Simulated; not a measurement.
# Ge2Ag2La2, PBE: a self-consistent calculation at fixed positions

Program: an electronic-structure code (development build), plane waves with its own PAW datasets. The cell matches entry 1509369 of the Crystallography Open Database, at 0.983 times its volume per atom.

## Input

Lengths are in Å, energies in eV and positions fractional. Keys for the starting density, mixing and convergence are left out.

```yaml
crystal:
  lattice:
    - [2.266448, 3.925602, 0.0]
    - [-2.266448, 3.925602, 0.0]
    - [0.0, 0.0, 7.852199]
  atoms:
    - { symbol: Ge, position: [0.3333, 0.3334, 0.4582] }
    - { symbol: Ge, position: [0.6666, 0.6667, 0.9582] }
    - { symbol: Ag, position: [0.3333, 0.3334, 0.0014] }
    - { symbol: Ag, position: [0.6666, 0.6667, 0.5014] }
    - { symbol: La, position: [0.0, 0.0, 0.25] }
    - { symbol: La, position: [0.0, 0.0, 0.75] }
kpoints:
  mp_grid: { grid: [5, 5, 3], shift: [0.0, 0.0, 0.0] }
magnetization:
  spin_polarized: false
scf:
  occupations: { method: fermi_dirac }
  lower_state_search: "off"
hamiltonian:
  pseudopotentials: { kind: paw }
  xc: pbe
basis:
  ecutwfc: 420
```

## Result

- Free energy: -36275.0746 eV per cell, -6045.8458 eV per atom (its zero depends on the PAW datasets)
- Energy extrapolated to zero smearing: -36275.0580 eV per cell
- Valence electrons: 88
- k-points at the start of the run: 24
- Spin: not polarised

Electrons near each atom are the smooth valence density's integral over a sphere (radii in Å: Ge 1.40, Ag 1.40, La 1.40). The spheres may overlap, only waves up to 11 Å⁻¹ are summed, and the values aren't ionic charges.

| Atom | Electrons |
|---|---|
| Ge 1 | 13.02 |
| Ge 2 | 13.02 |
| Ag 3 | 18.21 |
| Ag 4 | 18.21 |
| La 5 | 8.22 |
| La 6 | 8.22 |

Long-wave Fourier components of the smooth valence density, as the integral over the cell of the density times exp(-iG·r), in electrons:

| h k l | d, Å | Re | Im |
|---|---|---|---|
| 0 0 2 | 3.926 | 37.1 | 10.7 |
| 0 1 0 | 3.926 | -14.3 | 0.01 |
| 1 0 0 | 3.926 | -14.3 | -0.01 |
| 1 1 0 | 3.926 | -14.3 | 0.00 |
| 0 1 1 | 3.511 | -5.03 | -6.51 |
| 0 1 -1 | 3.511 | 5.03 | -6.51 |
| 1 0 1 | 3.511 | -5.03 | -6.51 |
| 1 0 -1 | 3.511 | 5.03 | -6.51 |
| 1 1 1 | 3.511 | 5.03 | 6.51 |
| 1 1 -1 | 3.511 | -5.03 | 6.51 |
| 0 1 2 | 2.776 | -26.7 | -4.43 |
| 0 1 -2 | 2.776 | -26.7 | 4.45 |
| 1 0 2 | 2.776 | -26.7 | -4.45 |
| 1 0 -2 | 2.776 | -26.7 | 4.43 |

This state isn't known to be the ground state.
